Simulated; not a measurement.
# Tl4Zr2S6, a composed functional: a self-consistent calculation at fixed positions

Program: an electronic-structure code (development build), plane waves with its own PAW datasets. The cell is a slab in vacuum. It was generated, and needn't be a real material.

## Input

Lengths are in Å, energies in eV and positions fractional. Keys for the starting density, mixing and convergence are left out.

```yaml
crystal:
  lattice:
    - [10.048234, 0.0, 0.0]
    - [-1.106915, 7.781465, 0.0]
    - [0.0, 0.0, 15.117378]
  atoms:
    - { symbol: Tl, position: [0.668079, 0.060372, 0.070592] }
    - { symbol: Tl, position: [0.319986, 0.926771, 0.181807] }
    - { symbol: Tl, position: [0.0079, 0.747672, 0.051277] }
    - { symbol: Tl, position: [0.015714, 0.261314, 0.184565] }
    - { symbol: Zr, position: [0.311709, 0.404461, 0.059077] }
    - { symbol: Zr, position: [0.66782, 0.600059, 0.184913] }
    - { symbol: S, position: [0.196445, 0.141903, 0.065033] }
    - { symbol: S, position: [0.812232, 0.890353, 0.193224] }
    - { symbol: S, position: [0.788978, 0.455715, 0.069417] }
    - { symbol: S, position: [0.215178, 0.566766, 0.175684] }
    - { symbol: S, position: [0.533563, 0.702378, 0.064318] }
    - { symbol: S, position: [0.484507, 0.315857, 0.167832] }
kpoints:
  mp_grid: { grid: [2, 3, 1], shift: [0.5, 0.0, 0.0] }
magnetization:
  spin_polarized: false
scf:
  occupations: { method: fermi_dirac }
  lower_state_search: "off"
hamiltonian:
  pseudopotentials: { kind: paw }
  xc: { exchange: { rpw86: 0.67, pbe: 0.33 }, correlation: pbe }
basis:
  ecutwfc: 420
```

## Result

- Free energy: -59894.9550 eV per cell, -4991.2463 eV per atom (its zero depends on the PAW datasets)
- Energy extrapolated to zero smearing: -59894.9537 eV per cell
- Valence electrons: 112
- k-points at the start of the run: 3
- Spin: not polarised

Electrons near each atom are the smooth valence density's integral over a sphere (radii in Å: Tl 1.40, Zr 1.40, S 1.32). The spheres may overlap, only waves up to 11 Å⁻¹ are summed, and the values aren't ionic charges.

| Atom | Electrons |
|---|---|
| Tl 1 | 11.16 |
| Tl 2 | 11.15 |
| Tl 3 | 11.13 |
| Tl 4 | 11.18 |
| Zr 5 | 10.13 |
| Zr 6 | 9.94 |
| S 7 | 5.47 |
| S 8 | 5.24 |
| S 9 | 5.22 |
| S 10 | 5.28 |
| S 11 | 5.27 |
| S 12 | 5.27 |

Long-wave Fourier components of the smooth valence density, as the integral over the cell of the density times exp(-iG·r), in electrons:

| h k l | d, Å | Re | Im |
|---|---|---|---|
| 0 0 1 | 15.117 | 72.6 | -70.1 |
| 1 0 0 | 9.948 | -1.05 | -2.15 |
| 1 0 1 | 8.310 | -2.46 | 0.16 |
| 1 0 -1 | 8.310 | 0.69 | -2.56 |
| 0 1 0 | 7.782 | -3.07 | 1.26 |
| 0 0 2 | 7.559 | 2.48 | -72.2 |
| 0 1 1 | 6.919 | -2.71 | 2.29 |
| 0 1 -1 | 6.919 | -2.52 | -0.45 |
| 1 -1 0 | 6.596 | 8.36 | 1.83 |
| 1 -1 1 | 6.046 | 7.99 | -5.50 |
| 1 -1 -1 | 6.046 | 2.05 | 4.75 |
| 1 0 2 | 6.019 | -0.99 | 3.72 |
| 1 0 -2 | 6.019 | 1.85 | -1.99 |
| 1 1 0 | 5.749 | -6.72 | 0.19 |

This state isn't known to be the ground state.
